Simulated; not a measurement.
# MnSKZnF3, a composed functional: a self-consistent calculation at fixed positions

Program: an electronic-structure code (development build), plane waves with its own PAW datasets. The cell is a stack of two films. It was generated, and needn't be a real material.

## Input

Lengths are in Å, energies in eV and positions fractional. Keys for the starting density, mixing and convergence are left out.

```yaml
crystal:
  lattice:
    - [5.837547, -0.043073, 0.272204]
    - [0.030457, -4.004236, -0.017874]
    - [0.258992, 0.024051, 5.660936]
  atoms:
    - { symbol: Mn, position: [0.808276, 0.788729, 0.176296], spin: 4.5 }
    - { symbol: S, position: [0.055144, 0.284624, 0.181804] }
    - { symbol: K, position: [0.344552, 0.739773, 0.784393] }
    - { symbol: Zn, position: [0.834532, 0.25755, 0.77513] }
    - { symbol: F, position: [0.828106, 0.759868, 0.776939] }
    - { symbol: F, position: [0.589107, 0.251184, 0.506592] }
    - { symbol: F, position: [0.091142, 0.250143, 0.507374] }
kpoints:
  mp_grid: { grid: [3, 5, 3], shift: [0.0, 0.5, 0.5] }
magnetization:
  spin_polarized: true
scf:
  occupations: { method: fermi_dirac }
hamiltonian:
  pseudopotentials: { kind: paw }
  xc: { exchange: { pbe: 0.24, rpbe: 0.76 }, correlation: pbe }
basis:
  ecutwfc: 420
```

## Result

- Free energy: -12101.9746 eV per cell, -1728.8535 eV per atom (its zero depends on the PAW datasets)
- Energy extrapolated to zero smearing: -12101.9542 eV per cell
- Valence electrons: 63
- k-points at the start of the run: 23
- Spin: collinear
- Total spin moment of the cell: about 4.8 μB

Electrons near each atom are the smooth valence density's integral over a sphere (radii in Å: Mn 1.40, S 1.32, K 1.40, Zn 1.40, F 0.96). The spheres may overlap, only waves up to 11 Å⁻¹ are summed, and the values aren't ionic charges. The spin moments are the program's own, from other spheres that don't overlap.

| Atom | Electrons | Spin moment, μB |
|---|---|---|
| Mn 1 | 13.83 | 4.02 |
| S 2 | 5.41 | 0.04 |
| K 3 | 7.83 | 0.01 |
| Zn 4 | 11.39 | 0.00 |
| F 5 | 6.74 | 0.03 |
| F 6 | 6.65 | 0.01 |
| F 7 | 6.73 | 0.02 |

Long-wave Fourier components of the smooth valence density, as its integral over the cell times exp(-iG·r), in electrons:

| h k l | d, Å | Re | Im |
|---|---|---|---|
| 1 0 0 | 5.819 | 13.7 | 19.5 |
| 0 0 1 | 5.643 | -0.97 | 8.51 |
| 1 0 1 | 4.252 | 4.75 | 2.56 |
| 0 1 0 | 4.004 | 1.47 | -1.93 |
| 1 0 -1 | 3.876 | 3.82 | 8.25 |
| 1 1 0 | 3.323 | -3.20 | -0.79 |
| 0 1 -1 | 3.280 | -4.08 | 17.7 |
| 1 -1 0 | 3.275 | 4.22 | 6.44 |
| 0 1 1 | 3.250 | 5.76 | 13.4 |
| 1 1 1 | 2.921 | 4.50 | 15.8 |
| 2 0 0 | 2.909 | -9.94 | 11.9 |
| 1 -1 1 | 2.909 | -0.21 | -13.8 |
| 0 0 2 | 2.821 | -13.8 | -4.53 |
| 1 1 -1 | 2.809 | -10.4 | -13.7 |

This state isn't known to be the ground state.
